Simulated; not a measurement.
# V2Cu4Ge8K2, r2SCAN: a self-consistent calculation at fixed positions

Program: an electronic-structure code (development build), plane waves with its own PAW datasets. The cell is a known structure type with other elements put in, at an estimated volume. It was generated, and needn't be a real material.

## Input

Lengths are in Å, energies in eV and positions fractional. Keys for the starting density, mixing and convergence are left out.

```yaml
crystal:
  lattice:
    - [-7.130411, 0.0, 0.0]
    - [0.0, 0.0, 5.235001]
    - [0.0, 8.693396, 2.6175]
  atoms:
    - { symbol: V, position: [0.75, 0.8595, 0.781] }
    - { symbol: V, position: [0.25, 0.6405, 0.219] }
    - { symbol: Cu, position: [0.75, 0.35993, 0.78214] }
    - { symbol: Cu, position: [0.25, 0.14207, 0.21786] }
    - { symbol: Cu, position: [0.5, 0.72943, 0.0] }
    - { symbol: Cu, position: [0.0, 0.72943, 0.0] }
    - { symbol: Ge, position: [0.75, 0.99906, 0.99034] }
    - { symbol: Ge, position: [0.25, 0.9894, 0.00966] }
    - { symbol: Ge, position: [0.49807, 0.62325, 0.77642] }
    - { symbol: Ge, position: [0.50193, 0.39967, 0.22358] }
    - { symbol: Ge, position: [0.00193, 0.62325, 0.77642] }
    - { symbol: Ge, position: [0.99807, 0.39967, 0.22358] }
    - { symbol: Ge, position: [0.75, 0.19442, 0.57836] }
    - { symbol: Ge, position: [0.25, 0.77278, 0.42164] }
    - { symbol: K, position: [0.75, 0.80635, 0.3683] }
    - { symbol: K, position: [0.25, 0.17465, 0.6317] }
kpoints:
  mp_grid: { grid: [3, 4, 2], shift: [0.0, 0.0, 0.5] }
magnetization:
  spin_polarized: false
scf:
  occupations: { method: fermi_dirac, width: 0.0609 }
  lower_state_search: "off"
hamiltonian:
  pseudopotentials: { kind: paw }
  xc: r2scan
basis:
  ecutwfc: 500
```

## Result

- Free energy: -69855.9238 eV per cell, -4365.9952 eV per atom (its zero depends on the PAW datasets)
- Energy extrapolated to zero smearing: -69855.7889 eV per cell
- Valence electrons: 232
- k-points at the start of the run: 8
- Spin: not polarised

Electrons near each atom are the smooth valence density's integral over a sphere (radii in Å: V 1.40, Cu 1.40, Ge 1.40, K 1.40). The spheres may overlap, only waves up to 11 Å⁻¹ are summed, and the values aren't ionic charges.

| Atom | Electrons |
|---|---|
| V 1 | 13.24 |
| V 2 | 13.24 |
| Cu 3 | 19.17 |
| Cu 4 | 19.17 |
| Cu 5 | 19.15 |
| Cu 6 | 19.15 |
| Ge 7 | 13.37 |
| Ge 8 | 13.38 |
| Ge 9 | 13.20 |
| Ge 10 | 13.20 |
| Ge 11 | 13.20 |
| Ge 12 | 13.20 |
| Ge 13 | 13.14 |
| Ge 14 | 13.14 |
| K 15 | 7.88 |
| K 16 | 7.88 |

Long-wave Fourier components of the smooth valence density, as its integral over the cell times exp(-iG·r), in electrons:

| h k l | d, Å | Re | Im |
|---|---|---|---|
| 0 0 1 | 8.693 | 49.5 | 0.00 |
| 1 0 1 | 5.513 | -58.0 | 0.00 |
| 1 0 -1 | 5.513 | 58.0 | 0.00 |
| 0 1 0 | 5.013 | -5.65 | 28.7 |
| 0 1 1 | 5.013 | -5.64 | 28.7 |
| 0 0 2 | 4.347 | -25.6 | 0.00 |
| 1 1 0 | 4.101 | 11.0 | -6.12 |
| 1 1 1 | 4.101 | -11.0 | 6.12 |
| 1 -1 0 | 4.101 | -11.0 | -6.12 |
| 1 -1 -1 | 4.101 | 11.0 | 6.12 |
| 0 1 2 | 3.885 | 13.9 | 34.2 |
| 0 1 -1 | 3.885 | 13.9 | 34.2 |
| 1 0 2 | 3.712 | -16.0 | 0.00 |
| 1 0 -2 | 3.712 | 16.0 | 0.00 |

This state isn't known to be the ground state.
